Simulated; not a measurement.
# Sr12P16, r2SCAN: a self-consistent calculation at fixed positions

Program: an electronic-structure code (development build), plane waves with its own PAW datasets. The cell is a slab in vacuum. It was generated, and needn't be a real material.

## Input

Lengths are in Å, energies in eV and positions fractional. Keys for the starting density, mixing and convergence are left out.

```yaml
crystal:
  lattice:
    - [7.806463, 0.0, 0.0]
    - [1.096481, -9.192654, 0.0]
    - [0.0, 0.0, 26.49927921]
  atoms:
    - { symbol: Sr, position: [0.249362, 0.158113, 0.48466874] }
    - { symbol: Sr, position: [0.505502, 0.331483, 0.67923656] }
    - { symbol: Sr, position: [0.551512, 0.5253, 0.33498335] }
    - { symbol: Sr, position: [0.815429, 0.701297, 0.53176198] }
    - { symbol: P, position: [0.969281, 0.073401, 0.40291704] }
    - { symbol: P, position: [0.243857, 0.259597, 0.59940509] }
    - { symbol: P, position: [0.253418, 0.048264, 0.36839366] }
    - { symbol: P, position: [0.526785, 0.242156, 0.56811892] }
    - { symbol: P, position: [0.829183, 0.605577, 0.4221049] }
    - { symbol: P, position: [0.081091, 0.78311, 0.61729297] }
    - { symbol: P, position: [0.536775, 0.621949, 0.45018445] }
    - { symbol: P, position: [0.806001, 0.816003, 0.65258104] }
    - { symbol: Sr, position: [0.71905, 0.30594, 0.46269824] }
    - { symbol: Sr, position: [0.991564, 0.488627, 0.66346603] }
    - { symbol: Sr, position: [0.606655, 0.921999, 0.39901455] }
    - { symbol: Sr, position: [0.879292, 0.101359, 0.5941236] }
    - { symbol: Sr, position: [0.145949, 0.766484, 0.41789144] }
    - { symbol: Sr, position: [0.408302, 0.943239, 0.61587999] }
    - { symbol: Sr, position: [0.064378, 0.371583, 0.35016846] }
    - { symbol: Sr, position: [0.331155, 0.562328, 0.55011803] }
    - { symbol: P, position: [0.333162, 0.856585, 0.32076344] }
    - { symbol: P, position: [0.607051, 0.039748, 0.52078353] }
    - { symbol: P, position: [0.744088, 0.202466, 0.35641176] }
    - { symbol: P, position: [0.023848, 0.363333, 0.54763192] }
    - { symbol: P, position: [0.347689, 0.457652, 0.42983256] }
    - { symbol: P, position: [0.622894, 0.630984, 0.6308357] }
    - { symbol: P, position: [0.871042, 0.677981, 0.34341027] }
    - { symbol: P, position: [0.13584, 0.862553, 0.53506121] }
kpoints:
  mp_grid: { grid: [3, 2, 1], shift: [0.5, 0.0, 0.0] }
magnetization:
  spin_polarized: false
scf:
  occupations: { method: fermi_dirac }
  lower_state_search: "off"
hamiltonian:
  pseudopotentials: { kind: paw }
  xc: r2scan
efield:
  axis: 3
  dipole_correction: true
basis:
  ecutwfc: 500
```

## Result

- Free energy: -54830.7071 eV per cell, -1958.2395 eV per atom (its zero depends on the PAW datasets)
- Energy extrapolated to zero smearing: -54830.5153 eV per cell
- Valence electrons: 200
- k-points at the start of the run: 4
- Spin: not polarised

Electrons near each atom are the smooth valence density's integral over a sphere (radii in Å: Sr 1.40, P 1.39). The spheres may overlap, only waves up to 11 Å⁻¹ are summed, and the values aren't ionic charges.

| Atom | Electrons |
|---|---|
| Sr 1 | 8.04 |
| Sr 2 | 7.97 |
| Sr 3 | 8.00 |
| Sr 4 | 8.02 |
| P 5 | 4.48 |
| P 6 | 4.59 |
| P 7 | 4.56 |
| P 8 | 4.61 |
| P 9 | 4.63 |
| P 10 | 4.53 |
| P 11 | 4.57 |
| P 12 | 4.39 |
| Sr 13 | 8.06 |
| Sr 14 | 7.98 |
| Sr 15 | 8.03 |
| Sr 16 | 8.05 |
| Sr 17 | 8.06 |
| Sr 18 | 8.02 |
| Sr 19 | 8.00 |
| Sr 20 | 8.03 |
| P 21 | 4.37 |
| P 22 | 4.54 |
| P 23 | 4.39 |
| P 24 | 4.49 |
| P 25 | 4.48 |
| P 26 | 4.38 |
| P 27 | 4.49 |
| P 28 | 4.49 |

Long-wave Fourier components of the smooth valence density, as its integral over the cell times exp(-iG·r), in electrons:

| h k l | d, Å | Re | Im |
|---|---|---|---|
| 0 0 1 | 26.499 | -152 | -1.85 |
| 0 0 2 | 13.250 | 49.7 | 1.84 |
| 0 1 0 | 9.193 | -9.20 | 0.38 |
| 0 0 3 | 8.833 | 29.9 | 1.06 |
| 0 1 1 | 8.685 | 7.59 | -0.83 |
| 0 1 -1 | 8.685 | -1.93 | 0.06 |
| 1 0 0 | 7.752 | -2.85 | 2.05 |
| 0 1 2 | 7.553 | 4.49 | -2.47 |
| 0 1 -2 | 7.553 | 11.4 | 1.53 |
| 1 0 1 | 7.440 | 0.74 | -0.42 |
| 1 0 -1 | 7.440 | 1.36 | -0.35 |
| 1 0 2 | 6.691 | -0.76 | -3.27 |
| 1 0 -2 | 6.691 | 3.22 | -2.59 |
| 0 0 4 | 6.625 | -44.6 | -5.27 |

This state isn't known to be the ground state.
